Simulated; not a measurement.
# Os2Sc, LDA: a self-consistent calculation at fixed positions

Program: an electronic-structure code (development build), plane waves with its own PAW datasets. The cell is a known structure type with other elements put in, then strained and with its atoms displaced. It was generated, and needn't be a real material.

## Input

Lengths are in Å, energies in eV and positions fractional. Keys for the starting density, mixing and convergence are left out.

```yaml
crystal:
  lattice:
    - [-0.001118, 3.450406, -0.013904]
    - [3.500728, -0.001118, 0.007535]
    - [1.740326, 1.742134, -4.385307]
  atoms:
    - { symbol: Os, position: [0.32805, 0.426062, 0.312307], spin: 2, spin_axis: [0.34603, 0.34639, -0.87194] }
    - { symbol: Os, position: [0.729198, 0.688987, 0.625091], spin: -2, spin_axis: [0.34603, 0.34639, -0.87194] }
    - { symbol: Sc, position: [0.116467, 0.984957, 0.979131] }
kpoints:
  mp_grid: { grid: [6, 6, 4], shift: [0.0, 0.5, 0.5] }
magnetization:
  noncollinear: true
  spin_orbit: false
scf:
  occupations: { method: gaussian, width: 0.0538 }
hamiltonian:
  pseudopotentials: { kind: paw }
  xc: lda
basis:
  ecutwfc: 420
```

## Result

- Free energy: -24324.1619 eV per cell, -8108.0540 eV per atom (its zero depends on the PAW datasets)
- Energy extrapolated to zero smearing: -24324.1583 eV per cell
- Valence electrons: 43
- k-points at the start of the run: 72
- Spin: spinor wavefunctions, with every site's spin moment under 0.01 μB

Electrons near each atom are the smooth valence density's integral over a sphere (radii in Å: Os 1.40, Sc 1.40). The spheres may overlap, only waves up to 11 Å⁻¹ are summed, and the values aren't ionic charges.

| Atom | Electrons |
|---|---|
| Os 1 | 14.82 |
| Os 2 | 14.74 |
| Sc 3 | 9.99 |

Long-wave Fourier components of the smooth valence density, as its integral over the cell times exp(-iG·r), in electrons:

| h k l | d, Å | Re | Im |
|---|---|---|---|
| 0 0 1 | 4.382 | -4.96 | -1.56 |
| 0 1 0 | 3.256 | -5.71 | 5.40 |
| 0 1 1 | 3.246 | 2.12 | 2.29 |
| 1 0 1 | 3.219 | -6.60 | -4.05 |
| 1 0 0 | 3.202 | -0.80 | -3.47 |
| 1 -1 0 | 2.458 | 16.2 | -1.49 |
| 1 1 1 | 2.457 | 17.9 | -7.33 |
| 0 1 -1 | 2.248 | 15.0 | -6.62 |
| 1 0 2 | 2.238 | 16.1 | 0.49 |
| 0 1 2 | 2.238 | 16.0 | 2.02 |
| 1 0 -1 | 2.221 | 14.0 | -7.87 |
| 0 0 2 | 2.191 | 0.27 | -0.54 |
| 1 -1 1 | 2.152 | 1.83 | -3.45 |
| 1 1 2 | 2.145 | -2.82 | -0.62 |

This state isn't known to be the ground state.
